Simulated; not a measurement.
# Se4K2Nb2, PBEsol with spin-orbit coupling: a self-consistent calculation at fixed positions

Program: an electronic-structure code (development build), plane waves with its own PAW datasets. The cell is a known structure type with other elements put in, at an estimated volume. It was generated, and needn't be a real material.

## Input

Lengths are in Å, energies in eV and positions fractional. Keys for the starting density, mixing and convergence are left out.

```yaml
crystal:
  lattice:
    - [1.739232, 3.012434, 0.0]
    - [-1.739232, 3.012434, 0.0]
    - [0.0, 0.0, 16.867175]
  atoms:
    - { symbol: Se, position: [0.3333, 0.3334, 0.153] }
    - { symbol: Se, position: [0.6666, 0.6667, 0.653] }
    - { symbol: Se, position: [0.3333, 0.3334, 0.347] }
    - { symbol: Se, position: [0.6667, 0.6667, 0.847] }
    - { symbol: K, position: [0.0, 0.0, 0.0] }
    - { symbol: K, position: [0.0, 0.0, 0.5] }
    - { symbol: Nb, position: [0.0, 0.0, 0.25], spin: 1, spin_axis: [0.0, 0.0, 1.0] }
    - { symbol: Nb, position: [0.0, 0.0, 0.75], spin: 1, spin_axis: [0.0, 0.0, 1.0] }
kpoints:
  mp_grid: { grid: [6, 6, 1], shift: [0.0, 0.0, 0.0] }
magnetization:
  noncollinear: true
  spin_orbit: true
scf:
  occupations: { method: fermi_dirac }
hamiltonian:
  pseudopotentials: { kind: paw_fr }
  xc: pbesol
basis:
  ecutwfc: 420
```

## Result

- Free energy: -33730.6282 eV per cell, -4216.3285 eV per atom (its zero depends on the PAW datasets)
- Energy extrapolated to zero smearing: -33730.6233 eV per cell
- Valence electrons: 108
- k-points at the start of the run: 21
- Spin: spinor wavefunctions, with every site's spin moment under 0.01 μB

Electrons near each atom are the smooth valence density's integral over a sphere (radii in Å: Se 1.40, K 1.40, Nb 1.40). The spheres may overlap, only waves up to 11 Å⁻¹ are summed, and the values aren't ionic charges.

| Atom | Electrons |
|---|---|
| Se 1 | 15.23 |
| Se 2 | 15.23 |
| Se 3 | 15.23 |
| Se 4 | 15.23 |
| K 5 | 7.89 |
| K 6 | 7.89 |
| Nb 7 | 11.48 |
| Nb 8 | 11.48 |

Long-wave Fourier components of the smooth valence density, as its integral over the cell times exp(-iG·r), in electrons:

| h k l | d, Å | Re | Im |
|---|---|---|---|
| 0 0 2 | 8.434 | -28.4 | 0.00 |
| 0 0 4 | 4.217 | -8.98 | 0.00 |
| 0 1 0 | 3.012 | 1.87 | 0.01 |
| 1 1 0 | 3.012 | 1.87 | 0.00 |
| 1 0 0 | 3.012 | 1.87 | 0.00 |
| 0 1 1 | 2.966 | -30.7 | 0.01 |
| 0 1 -1 | 2.966 | 30.7 | -0.01 |
| 1 1 1 | 2.966 | 30.7 | 0.00 |
| 1 1 -1 | 2.966 | -30.7 | 0.01 |
| 1 0 1 | 2.966 | -30.7 | 0.00 |
| 1 0 -1 | 2.966 | 30.7 | 0.01 |
| 0 1 2 | 2.837 | 4.14 | 0.00 |
| 0 1 -2 | 2.837 | 4.14 | 0.00 |
| 1 1 2 | 2.837 | 4.14 | -0.01 |

This state isn't known to be the ground state.
